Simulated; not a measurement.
# Lu2Sn2Au2, r2SCAN with spin-orbit coupling: a self-consistent calculation at fixed positions

Program: an electronic-structure code (development build), plane waves with its own PAW datasets. The cell is a known structure type with other elements put in, then strained and with its atoms displaced. It was generated, and needn't be a real material.

## Input

Lengths are in Å, energies in eV and positions fractional. Keys for the starting density, mixing and convergence are left out.

```yaml
crystal:
  lattice:
    - [2.236859, 3.978979, -0.011173]
    - [-2.224106, 3.971616, 0.134865]
    - [-0.238381, 0.116571, 7.787922]
  atoms:
    - { symbol: Lu, position: [0.01833, 0.03691, 0.04912] }
    - { symbol: Lu, position: [0.956331, 0.060115, 0.530964] }
    - { symbol: Sn, position: [0.71727, 0.695893, 0.845697] }
    - { symbol: Sn, position: [0.367501, 0.344673, 0.320044] }
    - { symbol: Au, position: [0.603572, 0.791571, 0.224222] }
    - { symbol: Au, position: [0.300513, 0.336556, 0.688246] }
kpoints:
  mp_grid: { grid: [5, 5, 3], shift: [0.5, 0.0, 0.5] }
magnetization:
  noncollinear: true
  spin_orbit: true
scf:
  occupations: { method: gaussian, width: 0.0104 }
hamiltonian:
  pseudopotentials: { kind: paw_fr }
  xc: r2scan
basis:
  ecutwfc: 500
```

## Result

- Free energy: -67774.6473 eV per cell, -11295.7746 eV per atom (its zero depends on the PAW datasets)
- Energy extrapolated to zero smearing: -67774.6473 eV per cell
- Valence electrons: 116
- k-points at the start of the run: 38
- Spin: spinor wavefunctions, with every site's spin moment under 0.01 μB

Electrons near each atom are the smooth valence density's integral over a sphere (radii in Å: Lu 1.40, Sn 1.40, Au 1.40). The spheres may overlap, only waves up to 11 Å⁻¹ are summed, and the values aren't ionic charges.

| Atom | Electrons |
|---|---|
| Lu 1 | 22.89 |
| Lu 2 | 22.85 |
| Sn 3 | 12.44 |
| Sn 4 | 12.65 |
| Au 5 | 18.19 |
| Au 6 | 18.03 |

Long-wave Fourier components of the smooth valence density, as the integral over the cell of the density times exp(-iG·r), in electrons:

| h k l | d, Å | Re | Im |
|---|---|---|---|
| 0 0 1 | 7.773 | -2.69 | -4.62 |
| 1 1 0 | 3.974 | 6.48 | -2.07 |
| 1 0 0 | 3.893 | 13.8 | 0.55 |
| 0 0 2 | 3.887 | 0.57 | -16.2 |
| 0 1 0 | 3.878 | 24.5 | -8.96 |
| 1 1 1 | 3.583 | -10.3 | -20.1 |
| 0 1 1 | 3.572 | 13.1 | 7.58 |
| 1 0 -1 | 3.539 | -2.78 | -1.35 |
| 1 1 -1 | 3.495 | 3.29 | -11.9 |
| 1 0 1 | 3.426 | 5.66 | 15.3 |
| 0 1 -1 | 3.377 | -5.01 | 26.4 |
| 0 1 2 | 2.847 | 22.9 | -28.8 |
| 1 1 2 | 2.822 | 42.5 | -23.9 |
| 1 0 -2 | 2.808 | 49.9 | 20.5 |

This state isn't known to be the ground state.
